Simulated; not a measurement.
# Sm2Cu2P2O2, r2SCAN: a self-consistent calculation at fixed positions

Program: an electronic-structure code (development build), plane waves with its own PAW datasets. The cell is a known structure type with other elements put in, at an estimated volume. It was generated, and needn't be a real material.

## Input

Lengths are in Å, energies in eV and positions fractional. Keys for the starting density, mixing and convergence are left out.

```yaml
crystal:
  lattice:
    - [3.890993, 0.0, 0.0]
    - [0.0, 3.890993, 0.0]
    - [0.0, 0.0, 8.444664]
  atoms:
    - { symbol: Sm, position: [0.25, 0.25, 0.66362] }
    - { symbol: Sm, position: [0.75, 0.75, 0.33638] }
    - { symbol: Cu, position: [0.75, 0.25, 0.0] }
    - { symbol: Cu, position: [0.25, 0.75, 0.0] }
    - { symbol: P, position: [0.25, 0.25, 0.1784] }
    - { symbol: P, position: [0.75, 0.75, 0.8216] }
    - { symbol: O, position: [0.75, 0.25, 0.5] }
    - { symbol: O, position: [0.25, 0.75, 0.5] }
kpoints:
  mp_grid: { grid: [5, 5, 2], shift: [0.5, 0.5, 0.5] }
magnetization:
  spin_polarized: false
scf:
  occupations: { method: methfessel_paxton, width: 0.043 }
hamiltonian:
  pseudopotentials: { kind: paw }
  xc: r2scan
basis:
  ecutwfc: 500
```

## Result

- Free energy: -32432.3381 eV per cell, -4054.0423 eV per atom (its zero depends on the PAW datasets)
- Energy extrapolated to zero smearing: -32432.3373 eV per cell
- Valence electrons: 92
- k-points at the start of the run: 25 (the crystal's symmetry wasn't imposed)
- Spin: not polarised

Electrons near each atom are the smooth valence density's integral over a sphere (radii in Å: Sm 1.40, Cu 1.40, P 1.39, O 0.95). The spheres may overlap, only waves up to 11 Å⁻¹ are summed, and the values aren't ionic charges.

| Atom | Electrons |
|---|---|
| Sm 1 | 13.60 |
| Sm 2 | 13.60 |
| Cu 3 | 18.65 |
| Cu 4 | 18.65 |
| P 5 | 4.55 |
| P 6 | 4.55 |
| O 7 | 5.64 |
| O 8 | 5.64 |

Long-wave Fourier components of the smooth valence density, as its integral over the cell times exp(-iG·r), in electrons:

| h k l | d, Å | Re | Im |
|---|---|---|---|
| 0 0 1 | 8.445 | 13.7 | 0.00 |
| 0 0 2 | 4.222 | 29.2 | 0.00 |
| 0 1 1 | 3.534 | 12.7 | 0.01 |
| 0 1 -1 | 3.534 | -12.6 | -0.01 |
| 1 0 1 | 3.534 | 12.7 | -0.01 |
| 1 0 -1 | 3.534 | -12.6 | 0.01 |
| 0 1 2 | 2.861 | -17.0 | -0.01 |
| 0 1 -2 | 2.861 | 17.0 | 0.01 |
| 1 0 2 | 2.861 | -17.0 | 0.01 |
| 1 0 -2 | 2.861 | 17.0 | -0.01 |
| 0 0 3 | 2.815 | 32.7 | 0.00 |
| 1 1 0 | 2.751 | 17.9 | 0.00 |
| 1 -1 0 | 2.751 | -17.9 | -0.01 |
| 1 1 1 | 2.616 | 25.6 | 0.00 |

This state isn't known to be the ground state.
